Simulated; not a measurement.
# Ni6N2, PBE: a self-consistent calculation at fixed positions

Program: an electronic-structure code (development build), plane waves with its own PAW datasets. The cell is a known structure type with other elements put in, then strained and with its atoms displaced. It was generated, and needn't be a real material.

## Input

Lengths are in Å, energies in eV and positions fractional. Keys for the starting density, mixing and convergence are left out.

```yaml
crystal:
  lattice:
    - [4.764939, -0.040336, 0.023878]
    - [-2.417401, 4.156384, 0.076701]
    - [0.021989, 0.094253, 4.429865]
  atoms:
    - { symbol: Ni, position: [0.347683, 0.335363, 0.250494] }
    - { symbol: Ni, position: [0.707373, 0.037184, 0.254608] }
    - { symbol: Ni, position: [0.961207, 0.615043, 0.258279] }
    - { symbol: Ni, position: [0.64676, 0.620793, 0.776754] }
    - { symbol: Ni, position: [0.98824, 0.338886, 0.730818] }
    - { symbol: Ni, position: [0.367598, 0.069092, 0.73768] }
    - { symbol: "N", position: [0.347946, 0.677318, 0.493415] }
    - { symbol: "N", position: [0.66718, 0.311164, 0.985698] }
kpoints:
  mp_grid: { grid: [5, 4, 4], shift: [0.5, 0.0, 0.0] }
magnetization:
  spin_polarized: false
scf:
  occupations: { method: fermi_dirac, width: 0.0803 }
  lower_state_search: "off"
hamiltonian:
  pseudopotentials: { kind: paw }
  xc: pbe
basis:
  ecutwfc: 420
```

## Result

- Free energy: -35804.4783 eV per cell, -4475.5598 eV per atom (its zero depends on the PAW datasets)
- Energy extrapolated to zero smearing: -35804.4140 eV per cell
- Valence electrons: 118
- k-points at the start of the run: 42
- Spin: not polarised

Electrons near each atom are the smooth valence density's integral over a sphere (radii in Å: Ni 1.38, N 1.02). The spheres may overlap, only waves up to 11 Å⁻¹ are summed, and the values aren't ionic charges.

| Atom | Electrons |
|---|---|
| Ni 1 | 17.92 |
| Ni 2 | 18.07 |
| Ni 3 | 17.93 |
| Ni 4 | 18.22 |
| Ni 5 | 18.19 |
| Ni 6 | 18.16 |
| N 7 | 4.84 |
| N 8 | 5.34 |

Long-wave Fourier components of the smooth valence density, as its integral over the cell times exp(-iG·r), in electrons:

| h k l | d, Å | Re | Im |
|---|---|---|---|
| 0 0 1 | 4.427 | -1.83 | -0.17 |
| 1 -1 0 | 4.159 | -3.64 | -4.74 |
| 0 1 0 | 4.133 | -13.0 | -15.6 |
| 1 0 0 | 4.097 | -6.53 | 8.15 |
| 0 1 1 | 3.088 | 1.20 | -3.69 |
| 1 0 1 | 3.053 | 0.69 | 1.84 |
| 1 -1 -1 | 3.050 | -0.63 | -7.70 |
| 1 -1 1 | 3.013 | 7.97 | -4.09 |
| 1 0 -1 | 2.962 | -5.78 | 12.9 |
| 0 1 -1 | 2.958 | -3.77 | -2.07 |
| 1 -2 0 | 2.403 | -22.3 | 1.21 |
| 2 -1 0 | 2.382 | -34.4 | 0.58 |
| 1 1 0 | 2.368 | -28.4 | 1.22 |
| 0 0 2 | 2.213 | -62.1 | 1.85 |

This state isn't known to be the ground state.
